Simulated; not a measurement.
# Ag6MoSb2, a composed functional: a self-consistent calculation at fixed positions

Program: an electronic-structure code (development build), plane waves with its own PAW datasets. The cell is a known structure type with other elements put in, then strained and with its atoms displaced. It was generated, and needn't be a real material.

## Input

Lengths are in Å, energies in eV and positions fractional. Keys for the starting density, mixing and convergence are left out.

```yaml
crystal:
  lattice:
    - [3.759982, 6.584732, 0.23597]
    - [-3.702599, 6.551602, 0.155272]
    - [0.043354, 0.121354, 4.236716]
  atoms:
    - { symbol: Ag, position: [0.239672, 0.765191, 0.004537] }
    - { symbol: Ag, position: [0.76664, 0.989591, 0.00822] }
    - { symbol: Ag, position: [0.995931, 0.234907, 0.028554] }
    - { symbol: Mo, position: [0.998885, 0.990154, 0.473831] }
    - { symbol: Ag, position: [0.608531, 0.393462, 0.510729] }
    - { symbol: Ag, position: [0.394003, 0.994918, 0.470807] }
    - { symbol: Ag, position: [0.997862, 0.606429, 0.5066] }
    - { symbol: Sb, position: [0.341617, 0.341679, 0.986532] }
    - { symbol: Sb, position: [0.670988, 0.662129, 0.003344] }
kpoints:
  mp_grid: { grid: [2, 2, 3], shift: [0, 0, 0] }
magnetization:
  spin_polarized: false
scf:
  occupations: { method: fermi_dirac, width: 0.0213 }
hamiltonian:
  pseudopotentials: { kind: paw }
  xc: { preset: r2scan0, exx: 0.173 }
basis:
  ecutwfc: 500
```

## Result

The hybrid ran on the mesh above. Its free energy and density were then corrected to a 3×3×4 mesh, by adding the change that an r2SCAN run showed between the two meshes.

- Free energy: -63579.2277 eV per cell, -7064.3586 eV per atom (its zero depends on the PAW datasets)
- Valence electrons: 158
- k-points at the start of the run: 8
- Spin: not polarised

Electrons near each atom are the smooth valence density's integral over a sphere (radii in Å: Ag 1.40, Mo 1.40, Sb 1.40). The spheres may overlap, only waves up to 11 Å⁻¹ are summed, and the values aren't ionic charges.

| Atom | Electrons |
|---|---|
| Ag 1 | 18.12 |
| Ag 2 | 18.09 |
| Ag 3 | 18.09 |
| Mo 4 | 12.41 |
| Ag 5 | 17.94 |
| Ag 6 | 17.90 |
| Ag 7 | 17.93 |
| Sb 8 | 12.97 |
| Sb 9 | 12.99 |

Long-wave Fourier components of the smooth valence density, as its integral over the cell times exp(-iG·r), in electrons:

| h k l | d, Å | Re | Im |
|---|---|---|---|
| 1 1 0 | 6.560 | 10.6 | 0.25 |
| 1 0 0 | 6.508 | 9.24 | 1.44 |
| 0 1 0 | 6.464 | 8.78 | 2.58 |
| 0 0 1 | 4.231 | 12.4 | -6.08 |
| 2 1 0 | 3.786 | -1.47 | 4.31 |
| 1 2 0 | 3.760 | -1.49 | -7.00 |
| 1 -1 0 | 3.731 | -0.51 | -6.59 |
| 1 1 1 | 3.654 | 1.45 | 0.19 |
| 1 0 1 | 3.626 | 4.06 | -2.45 |
| 0 1 1 | 3.557 | 4.67 | -6.32 |
| 0 1 -1 | 3.522 | 6.23 | 6.88 |
| 1 0 -1 | 3.473 | 5.91 | 2.73 |
| 1 1 -1 | 3.465 | 10.8 | 0.19 |
| 2 2 0 | 3.280 | 3.29 | -0.76 |

This state isn't known to be the ground state.
